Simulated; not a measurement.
# F6KTl2Mo, PBE: a self-consistent calculation at fixed positions

Program: an electronic-structure code (development build), plane waves with its own PAW datasets. The cell is strained, with displaced atoms. It was generated, and needn't be a real material.

## Input

Lengths are in Å, energies in eV and positions fractional. Keys for the starting density, mixing and convergence are left out.

```yaml
crystal:
  lattice:
    - [-0.016983, 4.529083, 4.398525]
    - [4.469368, 0.047918, 4.333625]
    - [4.474987, 4.469802, 0.042298]
  atoms:
    - { symbol: F, position: [0.768407, 0.220801, 0.201489] }
    - { symbol: F, position: [0.222976, 0.783455, 0.22585] }
    - { symbol: F, position: [0.177526, 0.748014, 0.825657] }
    - { symbol: F, position: [0.773788, 0.229983, 0.791114] }
    - { symbol: F, position: [0.197383, 0.251944, 0.766845] }
    - { symbol: F, position: [0.775722, 0.747118, 0.251423] }
    - { symbol: K, position: [0.516446, 0.497753, 0.462561] }
    - { symbol: Tl, position: [0.266207, 0.239501, 0.214547] }
    - { symbol: Tl, position: [0.743095, 0.760643, 0.759958] }
    - { symbol: Mo, position: [0.024427, 0.994472, 0.978651] }
kpoints:
  mp_grid: { grid: [4, 4, 4], shift: [0.0, 0.0, 0.0] }
magnetization:
  spin_polarized: false
scf:
  occupations: { method: gaussian, width: 0.2756 }
  lower_state_search: "off"
hamiltonian:
  pseudopotentials: { kind: paw }
  xc: pbe
basis:
  ecutwfc: 420
```

## Result

- Free energy: -34235.3043 eV per cell, -3423.5304 eV per atom (its zero depends on the PAW datasets)
- Energy extrapolated to zero smearing: -34235.0888 eV per cell
- Valence electrons: 91
- k-points at the start of the run: 36
- Spin: not polarised

Electrons near each atom are the smooth valence density's integral over a sphere (radii in Å: F 0.96, K 1.40, Tl 1.40, Mo 1.40). The spheres may overlap, only waves up to 11 Å⁻¹ are summed, and the values aren't ionic charges.

| Atom | Electrons |
|---|---|
| F 1 | 6.72 |
| F 2 | 6.72 |
| F 3 | 6.78 |
| F 4 | 6.72 |
| F 5 | 6.76 |
| F 6 | 6.70 |
| K 7 | 8.00 |
| Tl 8 | 11.10 |
| Tl 9 | 11.10 |
| Mo 10 | 13.41 |

Long-wave Fourier components of the smooth valence density, as its integral over the cell times exp(-iG·r), in electrons:

| h k l | d, Å | Re | Im |
|---|---|---|---|
| 1 0 0 | 5.173 | 11.1 | 0.10 |
| 1 1 1 | 5.146 | 8.53 | -0.70 |
| 0 0 1 | 5.080 | 14.9 | -0.64 |
| 0 1 0 | 5.071 | 8.24 | 0.30 |
| 0 1 1 | 4.481 | 12.3 | -0.12 |
| 1 0 1 | 4.474 | 11.2 | 1.63 |
| 1 1 0 | 4.344 | 10.3 | 0.52 |
| 1 -1 0 | 3.170 | 17.4 | -2.98 |
| 1 1 2 | 3.162 | 18.3 | 5.19 |
| 2 1 1 | 3.155 | 17.5 | 2.95 |
| 1 0 -1 | 3.127 | 18.6 | -8.52 |
| 1 2 1 | 3.111 | 16.9 | -2.83 |
| 0 1 -1 | 3.080 | 15.9 | -1.92 |
| 2 0 1 | 2.713 | 3.20 | -0.12 |

This state isn't known to be the ground state.
